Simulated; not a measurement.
# Mn2O6Y2, r2SCAN +U: a self-consistent calculation at fixed positions

Program: an electronic-structure code (development build), plane waves with its own PAW datasets. The cell is a known structure type with other elements put in, at an estimated volume. It was generated, and needn't be a real material.

## Input

Lengths are in Å, energies in eV and positions fractional. Keys for the starting density, mixing and convergence are left out.

```yaml
crystal:
  lattice:
    - [4.03494276, 0.0, 0.0]
    - [0.0, 4.03494276, 0.0]
    - [0.0, 0.0, 8.06988552]
  atoms:
    - { symbol: Mn, position: [0.0, 0.0, 0.0], spin: 4.0 }
    - { symbol: Mn, position: [0.0, 0.0, 0.5], spin: 4.0 }
    - { symbol: O, position: [0.5, 0.0, 0.0] }
    - { symbol: O, position: [0.5, 0.0, 0.5] }
    - { symbol: O, position: [0.0, 0.5, 0.0] }
    - { symbol: O, position: [0.0, 0.5, 0.5] }
    - { symbol: O, position: [0.0, 0.0, 0.25] }
    - { symbol: O, position: [0.0, 0.0, 0.75] }
    - { symbol: "Y", position: [0.5, 0.5, 0.25] }
    - { symbol: "Y", position: [0.5, 0.5, 0.75] }
kpoints:
  mp_grid: { grid: [5, 5, 3], shift: [0.5, 0.5, 0.5] }
magnetization:
  spin_polarized: true
scf:
  occupations: { method: fermi_dirac, width: 0.0346 }
hamiltonian:
  pseudopotentials: { kind: paw }
  xc: r2scan
  hubbard:
    projectors: all-electron-ortho-atomic
    sites: [{ species: Mn, l: d, u_eff: 6.99 }]
basis:
  ecutwfc: 500
```

## Result

- Free energy: -18943.9992 eV per cell, -1894.3999 eV per atom (its zero depends on the PAW datasets)
- Energy extrapolated to zero smearing: -18943.9971 eV per cell
- Valence electrons: 88
- k-points at the start of the run: 12
- Spin: collinear
- Total spin moment of the cell: about 8.0 μB

Electrons near each atom are the smooth valence density's integral over a sphere (radii in Å: Mn 1.40, O 0.95, Y 1.40). The spheres may overlap, only waves up to 11 Å⁻¹ are summed, and the values aren't ionic charges. The spin moments are the program's own, from other spheres that don't overlap.

| Atom | Electrons | Spin moment, μB |
|---|---|---|
| Mn 1 | 14.82 | 3.83 |
| Mn 2 | 14.82 | 3.83 |
| O 3 | 5.67 | -0.13 |
| O 4 | 5.67 | -0.13 |
| O 5 | 5.67 | -0.13 |
| O 6 | 5.67 | -0.13 |
| O 7 | 5.67 | -0.15 |
| O 8 | 5.67 | -0.15 |
| Y 9 | 8.41 | 0.02 |
| Y 10 | 8.41 | 0.02 |

Long-wave Fourier components of the smooth valence density, as the integral over the cell of the density times exp(-iG·r), in electrons:

| h k l | d, Å | Re | Im |
|---|---|---|---|
| 0 0 2 | 4.035 | 20.7 | 0.00 |
| 0 1 0 | 4.035 | 20.6 | 0.00 |
| 1 0 0 | 4.035 | 20.6 | 0.00 |
| 0 1 2 | 2.853 | 20.7 | 0.00 |
| 0 1 -2 | 2.853 | 20.7 | 0.00 |
| 1 0 2 | 2.853 | 20.7 | 0.00 |
| 1 0 -2 | 2.853 | 20.7 | 0.00 |
| 1 1 0 | 2.853 | 20.7 | 0.00 |
| 1 -1 0 | 2.853 | 20.7 | 0.00 |
| 1 1 2 | 2.330 | -12.1 | 0.00 |
| 1 1 -2 | 2.330 | -12.1 | 0.00 |
| 1 -1 2 | 2.330 | -12.1 | 0.00 |
| 1 -1 -2 | 2.330 | -12.1 | 0.00 |
| 0 0 4 | 2.018 | 39.3 | 0.00 |

This state isn't known to be the ground state.
